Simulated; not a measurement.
# Cl6Mo2, a composed functional: a self-consistent calculation at fixed positions

Program: an electronic-structure code (development build), plane waves with its own PAW datasets. The cell is a known structure type with other elements put in, at an estimated volume. It was generated, and needn't be a real material.

## Input

Lengths are in Å, energies in eV and positions fractional. Keys for the starting density, mixing and convergence are left out.

```yaml
crystal:
  lattice:
    - [7.260378, 0.0, 0.0]
    - [-3.630189, 6.287673, 0.0]
    - [0.0, 0.0, 4.112859]
  atoms:
    - { symbol: Cl, position: [0.38506, 0.29878, 0.25] }
    - { symbol: Cl, position: [0.08628, 0.38506, 0.75] }
    - { symbol: Cl, position: [0.70122, 0.08628, 0.25] }
    - { symbol: Cl, position: [0.61494, 0.70122, 0.75] }
    - { symbol: Cl, position: [0.91372, 0.61494, 0.25] }
    - { symbol: Cl, position: [0.29878, 0.91372, 0.75] }
    - { symbol: Mo, position: [0.3333, 0.6667, 0.25] }
    - { symbol: Mo, position: [0.6666, 0.3333, 0.75] }
kpoints:
  mp_grid: { grid: [3, 3, 5], shift: [0.0, 0.0, 0.5] }
magnetization:
  spin_polarized: false
scf:
  occupations: { method: fermi_dirac, width: 0.0185 }
  lower_state_search: "off"
hamiltonian:
  pseudopotentials: { kind: paw }
  xc: { exchange: r2scan, correlation: pbe }
basis:
  ecutwfc: 500
```

## Result

- Free energy: -16436.8823 eV per cell, -2054.6103 eV per atom (its zero depends on the PAW datasets)
- Energy extrapolated to zero smearing: -16436.8764 eV per cell
- Valence electrons: 70
- k-points at the start of the run: 15
- Spin: not polarised

Electrons near each atom are the smooth valence density's integral over a sphere (radii in Å: Cl 1.28, Mo 1.40). The spheres may overlap, only waves up to 11 Å⁻¹ are summed, and the values aren't ionic charges.

| Atom | Electrons |
|---|---|
| Cl 1 | 6.16 |
| Cl 2 | 6.16 |
| Cl 3 | 6.16 |
| Cl 4 | 6.16 |
| Cl 5 | 6.16 |
| Cl 6 | 6.16 |
| Mo 7 | 11.90 |
| Mo 8 | 11.90 |

Long-wave Fourier components of the smooth valence density, as the integral over the cell of the density times exp(-iG·r), in electrons:

| h k l | d, Å | Re | Im |
|---|---|---|---|
| 0 1 0 | 6.288 | -14.1 | 0.00 |
| 1 0 0 | 6.288 | -14.1 | 0.00 |
| 1 -1 0 | 6.288 | -14.1 | 0.00 |
| 1 1 0 | 3.630 | 7.88 | 0.01 |
| 1 -2 0 | 3.630 | 7.88 | 0.01 |
| 2 -1 0 | 3.630 | 7.88 | 0.01 |
| 0 1 1 | 3.442 | 8.06 | 0.00 |
| 0 1 -1 | 3.442 | -8.06 | 0.00 |
| 1 0 1 | 3.442 | -8.06 | 0.00 |
| 1 0 -1 | 3.442 | 8.06 | 0.00 |
| 1 -1 1 | 3.442 | 8.06 | 0.00 |
| 1 -1 -1 | 3.442 | -8.06 | 0.00 |
| 0 2 0 | 3.144 | -9.45 | 0.00 |
| 2 0 0 | 3.144 | -9.44 | 0.00 |

This state isn't known to be the ground state.
